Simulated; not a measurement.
# SbLa, r2SCAN with spin-orbit coupling: a self-consistent calculation at fixed positions

Program: an electronic-structure code (development build), plane waves with its own PAW datasets. The cell is a known structure type with other elements put in, at an estimated volume. It was generated, and needn't be a real material.

## Input

Lengths are in Å, energies in eV and positions fractional. Keys for the starting density, mixing and convergence are left out.

```yaml
crystal:
  lattice:
    - [0.0, 3.268862, 3.268862]
    - [3.268862, 0.0, 3.268862]
    - [3.268862, 3.268862, 0.0]
  atoms:
    - { symbol: Sb, position: [0.0, 0.0, 0.0] }
    - { symbol: La, position: [0.5, 0.5, 0.5] }
kpoints:
  mp_grid: { grid: [5, 5, 5], shift: [0.0, 0.0, 0.0] }
magnetization:
  noncollinear: true
  spin_orbit: true
scf:
  occupations: { method: fermi_dirac }
hamiltonian:
  pseudopotentials: { kind: paw_fr }
  xc: r2scan
basis:
  ecutwfc: 500
```

## Result

- Free energy: -12742.0645 eV per cell, -6371.0322 eV per atom (its zero depends on the PAW datasets)
- Energy extrapolated to zero smearing: -12742.0576 eV per cell
- Valence electrons: 26
- k-points at the start of the run: 10
- Spin: spinor wavefunctions, with every site's spin moment under 0.01 μB

Electrons near each atom are the smooth valence density's integral over a sphere (radii in Å: Sb 1.40, La 1.40). The spheres may overlap, only waves up to 11 Å⁻¹ are summed, and the values aren't ionic charges.

| Atom | Electrons |
|---|---|
| Sb 1 | 13.30 |
| La 2 | 8.11 |

Long-wave Fourier components of the smooth valence density, as its integral over the cell times exp(-iG·r), in electrons:

| h k l | d, Å | Re | Im |
|---|---|---|---|
| 0 1 0 | 3.775 | 5.14 | 0.00 |
| 1 0 0 | 3.775 | 5.14 | 0.00 |
| 0 0 1 | 3.775 | 5.14 | 0.00 |
| 1 1 1 | 3.775 | 5.14 | 0.00 |
| 0 1 1 | 3.269 | 14.1 | 0.00 |
| 1 0 1 | 3.269 | 14.1 | 0.00 |
| 1 1 0 | 3.269 | 14.1 | 0.00 |
| 0 1 -1 | 2.311 | 9.13 | 0.00 |
| 1 0 -1 | 2.311 | 9.13 | 0.00 |
| 1 2 1 | 2.311 | 9.13 | 0.00 |
| 1 -1 0 | 2.311 | 9.13 | 0.00 |
| 2 1 1 | 2.311 | 9.13 | 0.00 |
| 1 1 2 | 2.311 | 9.13 | 0.00 |
| 1 -1 1 | 1.971 | 4.28 | 0.00 |

This state isn't known to be the ground state.
